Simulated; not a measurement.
# YRh3B, revPBE: a self-consistent calculation at fixed positions

Program: an electronic-structure code (development build), plane waves with its own PAW datasets. The cell matches entry 1511319 of the Crystallography Open Database, at 1.002 times its volume per atom.

## Input

Lengths are in Å, energies in eV and positions fractional. Keys for the starting density, mixing and convergence are left out.

```yaml
crystal:
  lattice:
    - [4.16704388, 0.0, 0.0]
    - [0.0, 4.16704388, 0.0]
    - [0.0, 0.0, 4.16704388]
  atoms:
    - { symbol: "Y", position: [0.0, 0.0, 0.0] }
    - { symbol: Rh, position: [0.0, 0.5, 0.5] }
    - { symbol: Rh, position: [0.5, 0.0, 0.5] }
    - { symbol: Rh, position: [0.5, 0.5, 0.0] }
    - { symbol: B, position: [0.5, 0.5, 0.5] }
kpoints:
  mp_grid: { grid: [4, 4, 4], shift: [0.0, 0.0, 0.0] }
magnetization:
  spin_polarized: false
scf:
  occupations: { method: fermi_dirac }
  lower_state_search: "off"
hamiltonian:
  pseudopotentials: { kind: paw }
  xc: revpbe
basis:
  ecutwfc: 420
```

## Result

- Free energy: -23238.7684 eV per cell, -4647.7537 eV per atom (its zero depends on the PAW datasets)
- Energy extrapolated to zero smearing: -23238.7299 eV per cell
- Valence electrons: 65
- k-points at the start of the run: 10
- Spin: not polarised

Electrons near each atom are the smooth valence density's integral over a sphere (radii in Å: Y 1.40, Rh 1.40, B 1.15). The spheres may overlap, only waves up to 11 Å⁻¹ are summed, and the values aren't ionic charges.

| Atom | Electrons |
|---|---|
| Y 1 | 9.01 |
| Rh 2 | 16.50 |
| Rh 3 | 16.50 |
| Rh 4 | 16.50 |
| B 5 | 3.48 |

Long-wave Fourier components of the smooth valence density, as its integral over the cell times exp(-iG·r), in electrons:

| h k l | d, Å | Re | Im |
|---|---|---|---|
| 0 0 1 | 4.167 | -8.03 | 0.00 |
| 0 1 0 | 4.167 | -8.03 | 0.00 |
| 1 0 0 | 4.167 | -8.03 | 0.00 |
| 0 1 1 | 2.946 | -4.12 | 0.00 |
| 0 1 -1 | 2.946 | -4.12 | 0.00 |
| 1 0 1 | 2.946 | -4.12 | 0.00 |
| 1 0 -1 | 2.946 | -4.12 | 0.00 |
| 1 1 0 | 2.946 | -4.12 | 0.00 |
| 1 -1 0 | 2.946 | -4.12 | 0.00 |
| 1 1 1 | 2.406 | 28.7 | 0.00 |
| 1 1 -1 | 2.406 | 28.7 | 0.00 |
| 1 -1 1 | 2.406 | 28.7 | 0.00 |
| 1 -1 -1 | 2.406 | 28.7 | 0.00 |
| 0 0 2 | 2.083 | 24.9 | 0.00 |

This state isn't known to be the ground state.
